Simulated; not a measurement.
# Si2Co2Cr2, r2SCAN: a self-consistent calculation at fixed positions

Program: an electronic-structure code (development build), plane waves with its own PAW datasets. The cell is disordered. It was generated, and needn't be a real material.

## Input

Lengths are in Å, energies in eV and positions fractional. Keys for the starting density, mixing and convergence are left out.

```yaml
crystal:
  lattice:
    - [4.104494, 0.170294, 0.211921]
    - [0.08597, 4.15892, 0.361519]
    - [-0.5939, 0.110574, 4.181511]
  atoms:
    - { symbol: Si, position: [0.618925, 0.562045, 0.066011] }
    - { symbol: Si, position: [0.546895, 0.335589, 0.638298] }
    - { symbol: Co, position: [0.225823, 0.050205, 0.912814] }
    - { symbol: Co, position: [0.415438, 0.837349, 0.430134] }
    - { symbol: Cr, position: [0.887274, 0.096632, 0.326323] }
    - { symbol: Cr, position: [0.014296, 0.589112, 0.716612] }
kpoints:
  mp_grid: { grid: [5, 4, 4], shift: [0.5, 0.5, 0.0] }
magnetization:
  spin_polarized: false
scf:
  occupations: { method: fermi_dirac }
  lower_state_search: "off"
hamiltonian:
  pseudopotentials: { kind: paw }
  xc: r2scan
basis:
  ecutwfc: 500
```

## Result

- Free energy: -18303.0166 eV per cell, -3050.5028 eV per atom (its zero depends on the PAW datasets)
- Energy extrapolated to zero smearing: -18302.9043 eV per cell
- Valence electrons: 70
- k-points at the start of the run: 40
- Spin: not polarised

Electrons near each atom are the smooth valence density's integral over a sphere (radii in Å: Si 1.40, Co 1.39, Cr 1.40). The spheres may overlap, only waves up to 11 Å⁻¹ are summed, and the values aren't ionic charges.

| Atom | Electrons |
|---|---|
| Si 1 | 4.09 |
| Si 2 | 4.53 |
| Co 3 | 17.29 |
| Co 4 | 17.59 |
| Cr 5 | 13.88 |
| Cr 6 | 13.98 |

Long-wave Fourier components of the smooth valence density, as its integral over the cell times exp(-iG·r), in electrons:

| h k l | d, Å | Re | Im |
|---|---|---|---|
| 0 0 1 | 4.180 | -7.75 | 3.20 |
| 0 1 0 | 4.138 | 17.9 | 6.38 |
| 1 0 0 | 4.085 | 5.86 | -13.2 |
| 0 1 1 | 3.127 | -0.35 | -22.4 |
| 1 0 -1 | 3.073 | -3.94 | -15.2 |
| 1 1 0 | 3.026 | 0.91 | -18.9 |
| 1 -1 0 | 2.802 | -10.0 | -1.75 |
| 1 0 1 | 2.791 | 15.6 | 0.87 |
| 0 1 -1 | 2.785 | 3.89 | 0.15 |
| 1 -1 -1 | 2.500 | -4.18 | -14.3 |
| 1 1 1 | 2.466 | -7.37 | -15.5 |
| 1 1 -1 | 2.436 | -0.46 | 12.6 |
| 1 -1 1 | 2.186 | 29.2 | -16.4 |
| 0 0 2 | 2.090 | 0.59 | 19.2 |

This state isn't known to be the ground state.
